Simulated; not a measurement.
# Bi3LaSe3, BLYP: a self-consistent calculation at fixed positions

Program: an electronic-structure code (development build), plane waves with its own PAW datasets. The system is an isolated atom, molecule or cluster in a periodic box.

## Input

Lengths are in Å, energies in eV and positions fractional. Keys for the starting density, mixing and convergence are left out.

```yaml
crystal:
  lattice:
    - [16.389383, 0.0, 0.0]
    - [0.0, 16.462289, 0.0]
    - [0.0, 0.0, 15.786314]
  atoms:
    - { symbol: Bi, position: [0.486864346, 0.500795769, 0.379125044] }
    - { symbol: Bi, position: [0.331642664, 0.330173943, 0.417346219] }
    - { symbol: Bi, position: [0.640732716, 0.669826057, 0.3443121] }
    - { symbol: La, position: [0.589515966, 0.465747812, 0.6556879] }
    - { symbol: Se, position: [0.668357336, 0.51826719, 0.522431541] }
    - { symbol: Se, position: [0.51284363, 0.354704686, 0.559058298] }
    - { symbol: Se, position: [0.463352064, 0.565219605, 0.606766806] }
kpoints:
  mp_grid: { grid: [1, 1, 1], shift: [0.0, 0.0, 0.0] }
magnetization:
  spin_polarized: false
scf:
  occupations: { method: gaussian, width: 0.1618 }
  lower_state_search: "off"
hamiltonian:
  pseudopotentials: { kind: paw }
  xc: blyp
basis:
  ecutwfc: 420
```

## Result

- Free energy: -59981.1394 eV per cell, -8568.7342 eV per atom (its zero depends on the PAW datasets)
- Energy extrapolated to zero smearing: -59980.9913 eV per cell
- Valence electrons: 104
- k-points at the start of the run: 1
- Spin: not polarised

Electrons near each atom are the smooth valence density's integral over a sphere (radii in Å: Bi 1.40, La 1.40, Se 1.40). The spheres may overlap, only waves up to 11 Å⁻¹ are summed, and the values aren't ionic charges.

| Atom | Electrons |
|---|---|
| Bi 1 | 12.53 |
| Bi 2 | 12.59 |
| Bi 3 | 12.60 |
| La 4 | 8.38 |
| Se 5 | 14.89 |
| Se 6 | 14.84 |
| Se 7 | 14.80 |

Long-wave Fourier components of the smooth valence density, as its integral over the cell times exp(-iG·r), in electrons:

| h k l | d, Å | Re | Im |
|---|---|---|---|
| 0 1 0 | 16.462 | -78.7 | -6.47 |
| 1 0 0 | 16.389 | -78.7 | 14.3 |
| 0 0 1 | 15.786 | -80.2 | -2.89 |
| 1 1 0 | 11.615 | 42.7 | -8.94 |
| 1 -1 0 | 11.615 | 79.5 | -19.6 |
| 0 1 1 | 11.394 | 67.3 | 6.15 |
| 0 1 -1 | 11.394 | 54.9 | 13.5 |
| 1 0 1 | 11.370 | 58.0 | -12.0 |
| 1 0 -1 | 11.370 | 62.3 | -6.94 |
| 1 1 1 | 9.355 | -35.3 | 23.3 |
| 1 1 -1 | 9.355 | -31.4 | -16.0 |
| 1 -1 1 | 9.355 | -51.0 | 8.96 |
| 1 -1 -1 | 9.355 | -68.5 | 28.7 |
| 0 2 0 | 8.231 | 28.7 | 3.59 |

This state isn't known to be the ground state.
